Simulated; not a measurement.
# Ru4Se8, a composed functional: a self-consistent calculation at fixed positions

Program: an electronic-structure code (development build), plane waves with its own PAW datasets. The cell matches entry 1539207 of the Crystallography Open Database, at 1.037 times its volume per atom.

## Input

Lengths are in Å, energies in eV and positions fractional. Keys for the starting density, mixing and convergence are left out.

```yaml
crystal:
  lattice:
    - [5.9939387, 0.0, 0.0]
    - [0.0, 5.9939387, 0.0]
    - [0.0, 0.0, 5.9939387]
  atoms:
    - { symbol: Ru, position: [0.0, 0.0, 0.0] }
    - { symbol: Ru, position: [0.5, 0.0, 0.5] }
    - { symbol: Ru, position: [0.5, 0.5, 0.0] }
    - { symbol: Ru, position: [0.0, 0.5, 0.5] }
    - { symbol: Se, position: [0.38, 0.38, 0.38] }
    - { symbol: Se, position: [0.12, 0.62, 0.88] }
    - { symbol: Se, position: [0.88, 0.12, 0.62] }
    - { symbol: Se, position: [0.62, 0.88, 0.12] }
    - { symbol: Se, position: [0.62, 0.62, 0.62] }
    - { symbol: Se, position: [0.88, 0.38, 0.12] }
    - { symbol: Se, position: [0.12, 0.88, 0.38] }
    - { symbol: Se, position: [0.38, 0.12, 0.88] }
kpoints:
  mp_grid: { grid: [3, 3, 3], shift: [0.0, 0.0, 0.0] }
magnetization:
  spin_polarized: false
scf:
  occupations: { method: tetrahedron }
  lower_state_search: "off"
hamiltonian:
  pseudopotentials: { kind: paw }
  xc: { exchange: r2scan, correlation: pbesol }
basis:
  ecutwfc: 500
```

## Result

- Free energy: -67472.5626 eV per cell, -5622.7135 eV per atom (its zero depends on the PAW datasets)
- Valence electrons: 192
- k-points at the start of the run: 4
- Spin: not polarised

Electrons near each atom are the smooth valence density's integral over a sphere (radii in Å: Ru 1.40, Se 1.40). The spheres may overlap, only waves up to 11 Å⁻¹ are summed, and the values aren't ionic charges.

| Atom | Electrons |
|---|---|
| Ru 1 | 15.36 |
| Ru 2 | 15.36 |
| Ru 3 | 15.36 |
| Ru 4 | 15.36 |
| Se 5 | 15.28 |
| Se 6 | 15.28 |
| Se 7 | 15.28 |
| Se 8 | 15.28 |
| Se 9 | 15.28 |
| Se 10 | 15.28 |
| Se 11 | 15.28 |
| Se 12 | 15.28 |

Long-wave Fourier components of the smooth valence density, as its integral over the cell times exp(-iG·r), in electrons:

| h k l | d, Å | Re | Im |
|---|---|---|---|
| 1 1 1 | 3.461 | 7.05 | 0.00 |
| 1 1 -1 | 3.461 | 7.05 | 0.00 |
| 1 -1 1 | 3.461 | 7.05 | 0.00 |
| 1 -1 -1 | 3.461 | 7.05 | 0.00 |
| 0 0 2 | 2.997 | 44.2 | 0.00 |
| 0 2 0 | 2.997 | 44.2 | 0.00 |
| 2 0 0 | 2.997 | 44.2 | 0.00 |
| 0 2 1 | 2.681 | 54.8 | 0.00 |
| 0 2 -1 | 2.681 | -54.8 | 0.00 |
| 1 0 2 | 2.681 | 54.8 | 0.00 |
| 1 0 -2 | 2.681 | -54.8 | 0.00 |
| 2 1 0 | 2.681 | 54.8 | 0.00 |
| 2 -1 0 | 2.681 | -54.8 | 0.00 |
| 1 2 1 | 2.447 | -37.3 | 0.00 |

This state isn't known to be the ground state.
